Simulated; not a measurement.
# Ba3In2O6, a composed functional: a self-consistent calculation at fixed positions

Program: an electronic-structure code (development build), plane waves with its own PAW datasets. The cell is strained, with displaced atoms. It was generated, and needn't be a real material.

## Input

Lengths are in Å, energies in eV and positions fractional. Keys for the starting density, mixing and convergence are left out.

```yaml
crystal:
  lattice:
    - [0.014917, 4.138282, 0.009312]
    - [4.157043, 0.014917, 0.051982]
    - [1.95152, 2.052514, -11.1987]
  atoms:
    - { symbol: Ba, position: [0.493928, 0.487492, 0.013501] }
    - { symbol: In, position: [0.148365, 0.108955, 0.805611] }
    - { symbol: In, position: [0.916512, 0.879226, 0.203822] }
    - { symbol: O, position: [0.215092, 0.2133, 0.597137] }
    - { symbol: O, position: [0.830988, 0.767676, 0.399836] }
    - { symbol: Ba, position: [0.714813, 0.678232, 0.623538] }
    - { symbol: Ba, position: [0.322363, 0.332035, 0.361186] }
    - { symbol: O, position: [0.089158, 0.575607, 0.84562] }
    - { symbol: O, position: [0.566716, 0.074838, 0.827367] }
    - { symbol: O, position: [0.892394, 0.369476, 0.184102] }
    - { symbol: O, position: [0.433403, 0.905797, 0.163001] }
kpoints:
  mp_grid: { grid: [5, 5, 2], shift: [0.0, 0.0, 0.0] }
magnetization:
  spin_polarized: false
scf:
  occupations: { method: fermi_dirac }
  lower_state_search: "off"
hamiltonian:
  pseudopotentials: { kind: paw }
  xc:
    exchange: { pbe: { weight: 1.0, kappa: 1.129, mu: 0.2309 } }
    correlation: pbe
basis:
  ecutwfc: 420
```

## Result

- Free energy: -32548.2705 eV per cell, -2958.9337 eV per atom (its zero depends on the PAW datasets)
- Energy extrapolated to zero smearing: -32548.2676 eV per cell
- Valence electrons: 92
- k-points at the start of the run: 26
- Spin: not polarised

Electrons near each atom are the smooth valence density's integral over a sphere (radii in Å: Ba 1.40, In 1.40, O 0.95). The spheres may overlap, only waves up to 11 Å⁻¹ are summed, and the values aren't ionic charges.

| Atom | Electrons |
|---|---|
| Ba 1 | 7.43 |
| In 2 | 12.03 |
| In 3 | 11.79 |
| O 4 | 5.56 |
| O 5 | 5.60 |
| Ba 6 | 7.38 |
| Ba 7 | 7.40 |
| O 8 | 5.65 |
| O 9 | 5.76 |
| O 10 | 5.70 |
| O 11 | 5.69 |

Long-wave Fourier components of the smooth valence density, as its integral over the cell times exp(-iG·r), in electrons:

| h k l | d, Å | Re | Im |
|---|---|---|---|
| 0 0 1 | 11.227 | 6.35 | -1.98 |
| 0 0 2 | 5.613 | -19.4 | 0.61 |
| 0 1 0 | 4.105 | 5.98 | -0.59 |
| 1 0 0 | 4.073 | 7.20 | -2.63 |
| 0 1 1 | 4.069 | 11.0 | 0.53 |
| 1 0 1 | 4.066 | 8.79 | -4.06 |
| 0 0 3 | 3.742 | -19.4 | 3.21 |
| 0 1 -1 | 3.672 | -8.52 | -1.97 |
| 1 0 -1 | 3.628 | -13.5 | 0.39 |
| 1 0 2 | 3.615 | -5.06 | 2.29 |
| 0 1 2 | 3.596 | -9.70 | 0.33 |
| 0 1 -2 | 3.088 | -15.7 | 1.83 |
| 1 0 -2 | 3.050 | -16.5 | -1.25 |
| 1 0 3 | 3.037 | -13.8 | 6.38 |

This state isn't known to be the ground state.
